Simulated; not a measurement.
# S4O12, PBE: a self-consistent calculation at fixed positions

Program: an electronic-structure code (development build), plane waves with its own PAW datasets. The cell is disordered. It was generated, and needn't be a real material.

## Input

Lengths are in Å, energies in eV and positions fractional. Keys for the starting density, mixing and convergence are left out.

```yaml
crystal:
  lattice:
    - [6.037048, 0.213589, 0.655002]
    - [0.646098, 6.724679, 1.150625]
    - [-1.244707, 0.353616, 5.855884]
  atoms:
    - { symbol: S, position: [0.790217, 0.297417, 0.249165] }
    - { symbol: S, position: [0.110038, 0.495978, 0.993602] }
    - { symbol: S, position: [0.560893, 0.976122, 0.686221] }
    - { symbol: S, position: [0.510575, 0.623453, 0.37586] }
    - { symbol: O, position: [0.972601, 0.950037, 0.183802] }
    - { symbol: O, position: [0.149, 0.039645, 0.48176] }
    - { symbol: O, position: [0.603715, 0.981581, 0.252752] }
    - { symbol: O, position: [0.285438, 0.330836, 0.42631] }
    - { symbol: O, position: [0.76267, 0.736013, 0.0712] }
    - { symbol: O, position: [0.942445, 0.436676, 0.595886] }
    - { symbol: O, position: [0.810669, 0.203397, 0.853365] }
    - { symbol: O, position: [0.286895, 0.715702, 0.683903] }
    - { symbol: O, position: [0.259031, 0.097759, 0.034627] }
    - { symbol: O, position: [0.650539, 0.554651, 0.81667] }
    - { symbol: O, position: [0.048347, 0.920465, 0.831913] }
    - { symbol: O, position: [0.904903, 0.780865, 0.542783] }
kpoints:
  mp_grid: { grid: [3, 3, 3], shift: [0.5, 0.5, 0.0] }
magnetization:
  spin_polarized: false
scf:
  occupations: { method: fermi_dirac }
  lower_state_search: "off"
hamiltonian:
  pseudopotentials: { kind: paw }
  xc: pbe
basis:
  ecutwfc: 420
```

## Result

- Free energy: -10354.2433 eV per cell, -647.1402 eV per atom (its zero depends on the PAW datasets)
- Energy extrapolated to zero smearing: -10353.9297 eV per cell
- Valence electrons: 96
- k-points at the start of the run: 14
- Spin: not polarised

Electrons near each atom are the smooth valence density's integral over a sphere (radii in Å: S 1.32, O 0.95). The spheres may overlap, only waves up to 11 Å⁻¹ are summed, and the values aren't ionic charges.

| Atom | Electrons |
|---|---|
| S 1 | 4.55 |
| S 2 | 4.50 |
| S 3 | 4.46 |
| S 4 | 4.55 |
| O 5 | 5.06 |
| O 6 | 5.09 |
| O 7 | 5.11 |
| O 8 | 5.12 |
| O 9 | 5.13 |
| O 10 | 5.09 |
| O 11 | 5.10 |
| O 12 | 5.12 |
| O 13 | 5.08 |
| O 14 | 5.12 |
| O 15 | 5.06 |
| O 16 | 5.09 |

Long-wave Fourier components of the smooth valence density, as its integral over the cell times exp(-iG·r), in electrons:

| h k l | d, Å | Re | Im |
|---|---|---|---|
| 0 1 0 | 6.613 | 8.61 | 5.74 |
| 1 0 0 | 5.958 | 11.5 | 5.59 |
| 0 0 1 | 5.821 | -2.15 | 3.17 |
| 0 1 1 | 4.942 | -1.67 | -6.98 |
| 1 1 0 | 4.858 | -0.19 | -5.52 |
| 1 0 -1 | 4.471 | 0.53 | 3.02 |
| 1 -1 0 | 4.093 | 8.67 | -2.25 |
| 0 1 -1 | 3.959 | 9.14 | 5.48 |
| 1 0 1 | 3.913 | 2.61 | 10.6 |
| 1 1 1 | 3.832 | 6.51 | 7.05 |
| 1 -1 -1 | 3.776 | -2.31 | 7.32 |
| 1 1 -1 | 3.635 | -3.34 | -9.36 |
| 0 2 0 | 3.307 | 6.75 | 1.52 |
| 0 2 1 | 3.193 | 5.25 | -9.19 |

This state isn't known to be the ground state.
